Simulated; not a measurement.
# N2As2Cr6Bi4O12Al4, r2SCAN: a self-consistent calculation at fixed positions

Program: an electronic-structure code (development build), plane waves with its own PAW datasets. The cell is a stack of two films. It was generated, and needn't be a real material.

## Input

Lengths are in Å, energies in eV and positions fractional. Keys for the starting density, mixing and convergence are left out.

```yaml
crystal:
  lattice:
    - [7.437435, 0.185178, 0.137559]
    - [0.132687, 5.54829, 0.137437]
    - [0.153982, 0.21471, 8.372322]
  atoms:
    - { symbol: "N", position: [0.122887, 0.939879, 0.222174] }
    - { symbol: "N", position: [0.617793, 0.948346, 0.226262] }
    - { symbol: As, position: [0.864745, 0.442915, 0.222197] }
    - { symbol: As, position: [0.371029, 0.443116, 0.224711] }
    - { symbol: Cr, position: [0.555002, 0.709816, 0.058705] }
    - { symbol: Cr, position: [0.373418, 0.005744, 0.267446] }
    - { symbol: Cr, position: [0.188779, 0.709303, 0.058045] }
    - { symbol: Cr, position: [0.867523, 0.882062, 0.179811] }
    - { symbol: Cr, position: [0.121477, 0.209325, 0.055964] }
    - { symbol: Cr, position: [0.616599, 0.213963, 0.060842] }
    - { symbol: Bi, position: [0.379526, 0.766409, 0.485051] }
    - { symbol: Bi, position: [0.882483, 0.264647, 0.806746] }
    - { symbol: Bi, position: [0.876477, 0.767765, 0.486841] }
    - { symbol: Bi, position: [0.385937, 0.263099, 0.811429] }
    - { symbol: O, position: [0.101457, 0.537605, 0.585576] }
    - { symbol: O, position: [0.607382, 0.03822, 0.903325] }
    - { symbol: O, position: [0.071106, 0.026666, 0.603833] }
    - { symbol: O, position: [0.576861, 0.513533, 0.92153] }
    - { symbol: O, position: [0.340449, 0.242105, 0.435117] }
    - { symbol: O, position: [0.844352, 0.736241, 0.749807] }
    - { symbol: O, position: [0.604654, 0.993994, 0.588839] }
    - { symbol: O, position: [0.102474, 0.496734, 0.902973] }
    - { symbol: O, position: [0.572405, 0.506089, 0.605955] }
    - { symbol: O, position: [0.071144, 0.013444, 0.920294] }
    - { symbol: O, position: [0.840453, 0.293531, 0.429948] }
    - { symbol: O, position: [0.345189, 0.79418, 0.747552] }
    - { symbol: Al, position: [0.100773, 0.269949, 0.451322] }
    - { symbol: Al, position: [0.609259, 0.765525, 0.77023] }
    - { symbol: Al, position: [0.596719, 0.268902, 0.451633] }
    - { symbol: Al, position: [0.101403, 0.757988, 0.766899] }
kpoints:
  mp_grid: { grid: [3, 3, 2], shift: [0.5, 0.5, 0.0] }
magnetization:
  spin_polarized: false
scf:
  occupations: { method: fermi_dirac }
  lower_state_search: "off"
hamiltonian:
  pseudopotentials: { kind: paw }
  xc: r2scan
basis:
  ecutwfc: 500
```

## Result

- Free energy: -89418.1556 eV per cell, -2980.6052 eV per atom (its zero depends on the PAW datasets)
- Energy extrapolated to zero smearing: -89417.8732 eV per cell
- Valence electrons: 268
- k-points at the start of the run: 10
- Spin: not polarised

Electrons near each atom are the smooth valence density's integral over a sphere (radii in Å: N 1.02, As 1.40, Cr 1.40, Bi 1.40, O 0.95, Al 1.40). The spheres may overlap, only waves up to 11 Å⁻¹ are summed, and the values aren't ionic charges.

| Atom | Electrons |
|---|---|
| N 1 | 4.99 |
| N 2 | 5.06 |
| As 3 | 14.47 |
| As 4 | 14.64 |
| Cr 5 | 14.72 |
| Cr 6 | 14.77 |
| Cr 7 | 13.90 |
| Cr 8 | 13.90 |
| Cr 9 | 14.63 |
| Cr 10 | 14.69 |
| Bi 11 | 13.07 |
| Bi 12 | 12.77 |
| Bi 13 | 12.87 |
| Bi 14 | 12.81 |
| O 15 | 5.80 |
| O 16 | 5.94 |
| O 17 | 5.81 |
| O 18 | 6.03 |
| O 19 | 5.92 |
| O 20 | 5.88 |
| O 21 | 5.83 |
| O 22 | 5.88 |
| O 23 | 5.78 |
| O 24 | 5.94 |
| O 25 | 5.86 |
| O 26 | 5.82 |
| Al 27 | 3.43 |
| Al 28 | 3.99 |
| Al 29 | 3.34 |
| Al 30 | 3.89 |

Long-wave Fourier components of the smooth valence density, as its integral over the cell times exp(-iG·r), in electrons:

| h k l | d, Å | Re | Im |
|---|---|---|---|
| 0 0 1 | 8.361 | 28.4 | -23.0 |
| 1 0 0 | 7.427 | -8.56 | -6.44 |
| 1 0 1 | 5.652 | -5.42 | 2.53 |
| 0 1 0 | 5.538 | 4.96 | 1.21 |
| 1 0 -1 | 5.458 | 1.26 | -6.59 |
| 0 1 1 | 4.725 | 3.07 | -21.3 |
| 1 1 0 | 4.544 | 0.48 | -0.45 |
| 0 1 -1 | 4.516 | -7.85 | -12.3 |
| 1 -1 0 | 4.342 | -0.80 | -0.41 |
| 0 0 2 | 4.180 | 2.31 | -21.0 |
| 1 1 1 | 4.100 | 10.2 | 7.07 |
| 1 1 -1 | 3.893 | 10.1 | -3.04 |
| 1 -1 -1 | 3.882 | 8.62 | 8.13 |
| 1 -1 1 | 3.825 | -2.80 | 7.40 |

This state isn't known to be the ground state.
